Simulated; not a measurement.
# Cl6C2, a composed functional: a self-consistent calculation at fixed positions

Program: an electronic-structure code (development build), plane waves with its own PAW datasets. The cell is a known structure type with other elements put in, at an estimated volume. It was generated, and needn't be a real material.

## Input

Lengths are in Å, energies in eV and positions fractional. Keys for the starting density, mixing and convergence are left out.

```yaml
crystal:
  lattice:
    - [2.867334, 4.961835, 0.0]
    - [2.867334, -4.961835, 0.0]
    - [1.866947, 0.0, -5.661699]
  atoms:
    - { symbol: Cl, position: [0.42689, 0.06951, 0.2248] }
    - { symbol: Cl, position: [0.93049, 0.57311, 0.7752] }
    - { symbol: Cl, position: [0.57311, 0.93049, 0.7752] }
    - { symbol: Cl, position: [0.06951, 0.42689, 0.2248] }
    - { symbol: Cl, position: [0.2147, 0.2147, 0.7737] }
    - { symbol: Cl, position: [0.7853, 0.7853, 0.2263] }
    - { symbol: C, position: [0.1662, 0.8338, 0.0] }
    - { symbol: C, position: [0.8338, 0.1662, 0.0] }
kpoints:
  mp_grid: { grid: [4, 4, 3], shift: [0.0, 0.0, 0.5] }
magnetization:
  spin_polarized: false
scf:
  occupations: { method: fermi_dirac }
  lower_state_search: "off"
hamiltonian:
  pseudopotentials: { kind: paw }
  xc: { exchange: { rpw86: 0.75, b88: 0.25 }, correlation: pbe }
basis:
  ecutwfc: 420
```

## Result

- Free energy: -7051.3370 eV per cell, -881.4171 eV per atom (its zero depends on the PAW datasets)
- Energy extrapolated to zero smearing: -7051.2326 eV per cell
- Valence electrons: 50
- k-points at the start of the run: 17
- Spin: not polarised

Electrons near each atom are the smooth valence density's integral over a sphere (radii in Å: Cl 1.28, C 1.06). The spheres may overlap, only waves up to 11 Å⁻¹ are summed, and the values aren't ionic charges.

| Atom | Electrons |
|---|---|
| Cl 1 | 6.07 |
| Cl 2 | 6.07 |
| Cl 3 | 6.07 |
| Cl 4 | 6.07 |
| Cl 5 | 6.07 |
| Cl 6 | 6.07 |
| C 7 | 3.12 |
| C 8 | 3.12 |

Long-wave Fourier components of the smooth valence density, as its integral over the cell times exp(-iG·r), in electrons:

| h k l | d, Å | Re | Im |
|---|---|---|---|
| 0 0 1 | 5.662 | 11.8 | 0.00 |
| 1 -1 0 | 4.962 | -5.65 | 0.00 |
| 1 0 0 | 4.774 | 5.36 | 0.00 |
| 0 1 0 | 4.774 | 5.36 | 0.00 |
| 1 0 1 | 4.274 | 4.14 | 0.00 |
| 0 1 1 | 4.274 | 4.14 | 0.00 |
| 1 -1 -1 | 3.732 | -2.85 | 0.00 |
| 1 -1 1 | 3.732 | -2.85 | 0.00 |
| 0 1 -1 | 3.238 | 1.59 | 0.00 |
| 1 0 -1 | 3.238 | 1.59 | 0.00 |
| 0 0 2 | 2.831 | -14.0 | 0.00 |
| 2 -1 0 | 2.827 | -2.60 | 0.00 |
| 1 -2 0 | 2.827 | -2.60 | 0.00 |
| 1 1 1 | 2.824 | 3.40 | 0.00 |

This state isn't known to be the ground state.
